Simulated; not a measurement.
# O7S2Cd2, r2SCAN: a self-consistent calculation at fixed positions

Program: an electronic-structure code (development build), plane waves with its own PAW datasets. The cell is a crystal's, with a point defect. It was generated, and needn't be a real material.

## Input

Lengths are in Å, energies in eV and positions fractional. Keys for the starting density, mixing and convergence are left out.

```yaml
crystal:
  lattice:
    - [4.682279, 0.214738, -0.037501]
    - [0.215693, 4.795935, 0.010863]
    - [-0.052344, 0.015095, 6.530674]
  atoms:
    - { symbol: O, position: [0.331255, 0.645827, 0.992898] }
    - { symbol: O, position: [0.665284, 0.162168, 0.504264] }
    - { symbol: S, position: [0.685096, 0.761204, 0.998865] }
    - { symbol: S, position: [0.362812, 0.218738, 0.504576] }
    - { symbol: O, position: [0.692001, 0.04297, 0.989318] }
    - { symbol: Cd, position: [0.143122, 0.281361, 0.986042] }
    - { symbol: Cd, position: [0.839233, 0.749134, 0.494021] }
    - { symbol: O, position: [0.811046, 0.576824, 0.174622] }
    - { symbol: O, position: [0.79236, 0.632615, 0.821061] }
    - { symbol: O, position: [0.195015, 0.097089, 0.672432] }
    - { symbol: O, position: [0.189459, 0.084474, 0.339716] }
kpoints:
  mp_grid: { grid: [4, 4, 3], shift: [0.5, 0.0, 0.5] }
magnetization:
  spin_polarized: false
scf:
  occupations: { method: fermi_dirac, width: 0.0184 }
  lower_state_search: "off"
hamiltonian:
  pseudopotentials: { kind: paw }
  xc: r2scan
basis:
  ecutwfc: 500
```

## Result

- Free energy: -22321.5560 eV per cell, -2029.2324 eV per atom (its zero depends on the PAW datasets)
- Energy extrapolated to zero smearing: -22321.5560 eV per cell
- Valence electrons: 94
- k-points at the start of the run: 24
- Spin: not polarised

Electrons near each atom are the smooth valence density's integral over a sphere (radii in Å: O 0.95, S 1.32, Cd 1.40). The spheres may overlap, only waves up to 11 Å⁻¹ are summed, and the values aren't ionic charges.

| Atom | Electrons |
|---|---|
| O 1 | 5.69 |
| O 2 | 6.06 |
| S 3 | 10.01 |
| S 4 | 8.92 |
| O 5 | 6.11 |
| Cd 6 | 18.64 |
| Cd 7 | 18.58 |
| O 8 | 5.90 |
| O 9 | 6.12 |
| O 10 | 5.93 |
| O 11 | 5.89 |

Long-wave Fourier components of the smooth valence density, as its integral over the cell times exp(-iG·r), in electrons:

| h k l | d, Å | Re | Im |
|---|---|---|---|
| 0 0 1 | 6.530 | 4.89 | 2.13 |
| 0 1 0 | 4.781 | 2.96 | -0.80 |
| 1 0 0 | 4.667 | 14.9 | 6.28 |
| 0 1 1 | 3.868 | -10.9 | -10.5 |
| 0 1 -1 | 3.847 | -13.0 | -12.3 |
| 1 0 -1 | 3.827 | -1.22 | -14.2 |
| 1 0 1 | 3.768 | 1.43 | -14.9 |
| 1 1 0 | 3.502 | -33.9 | -3.40 |
| 0 0 2 | 3.265 | 36.8 | 4.45 |
| 1 -1 0 | 3.198 | 25.9 | -3.53 |
| 1 1 -1 | 3.097 | -0.79 | -10.6 |
| 1 1 1 | 3.076 | -1.41 | -13.7 |
| 1 -1 -1 | 2.889 | -2.44 | 23.9 |
| 1 -1 1 | 2.855 | -6.59 | 27.7 |

This state isn't known to be the ground state.
